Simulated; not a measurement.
# Fe2InB2, PBE with spin-orbit coupling: a self-consistent calculation at fixed positions

Program: an electronic-structure code (development build), plane waves with its own PAW datasets. The cell is a known structure type with other elements put in, at an estimated volume. It was generated, and needn't be a real material.

## Input

Lengths are in Å, energies in eV and positions fractional. Keys for the starting density, mixing and convergence are left out.

```yaml
crystal:
  lattice:
    - [3.111043, 0.0, 0.0]
    - [1.555521, -5.855952, 0.0]
    - [0.0, 0.0, -3.041405]
  atoms:
    - { symbol: Fe, position: [0.14596, 0.70808, 0.0] }
    - { symbol: Fe, position: [0.85404, 0.29192, 0.0] }
    - { symbol: In, position: [0.5, 0.0, 0.5] }
    - { symbol: B, position: [0.7068, 0.5864, 0.5] }
    - { symbol: B, position: [0.2932, 0.4136, 0.5] }
kpoints:
  mp_grid: { grid: [6, 3, 6], shift: [0.0, 0.0, 0.0] }
magnetization:
  noncollinear: true
  spin_orbit: true
scf:
  occupations: { method: cold, width: 0.0123 }
hamiltonian:
  pseudopotentials: { kind: paw_fr }
  xc: pbe
basis:
  ecutwfc: 420
```

## Result

- Free energy: -14872.2536 eV per cell, -2974.4507 eV per atom (its zero depends on the PAW datasets)
- Energy extrapolated to zero smearing: -14872.2535 eV per cell
- Valence electrons: 51
- k-points at the start of the run: 40
- Spin: spinor wavefunctions, with every site's spin moment under 0.01 μB

Electrons near each atom are the smooth valence density's integral over a sphere (radii in Å: Fe 1.40, In 1.40, B 1.15). The spheres may overlap, only waves up to 11 Å⁻¹ are summed, and the values aren't ionic charges.

| Atom | Electrons |
|---|---|
| Fe 1 | 15.93 |
| Fe 2 | 15.93 |
| In 3 | 11.75 |
| B 4 | 3.00 |
| B 5 | 3.00 |

Long-wave Fourier components of the smooth valence density, as its integral over the cell times exp(-iG·r), in electrons:

| h k l | d, Å | Re | Im |
|---|---|---|---|
| 0 1 0 | 5.856 | -0.73 | 0.00 |
| 0 0 1 | 3.041 | 12.8 | 0.00 |
| 1 0 0 | 3.007 | 5.67 | 0.00 |
| 1 1 0 | 3.007 | 5.67 | 0.00 |
| 0 2 0 | 2.928 | -10.9 | 0.00 |
| 0 1 1 | 2.699 | -10.5 | 0.00 |
| 0 1 -1 | 2.699 | -10.5 | 0.00 |
| 1 2 0 | 2.433 | -23.2 | 0.00 |
| 1 -1 0 | 2.433 | -23.2 | 0.00 |
| 1 0 1 | 2.138 | 16.4 | 0.00 |
| 1 0 -1 | 2.138 | 16.4 | 0.00 |
| 1 1 1 | 2.138 | 16.4 | 0.00 |
| 1 1 -1 | 2.138 | 16.4 | 0.00 |
| 0 2 1 | 2.109 | -20.9 | 0.00 |

A later search on this cell and these settings reached a state 96 meV per atom lower, so the state above isn't the ground state.
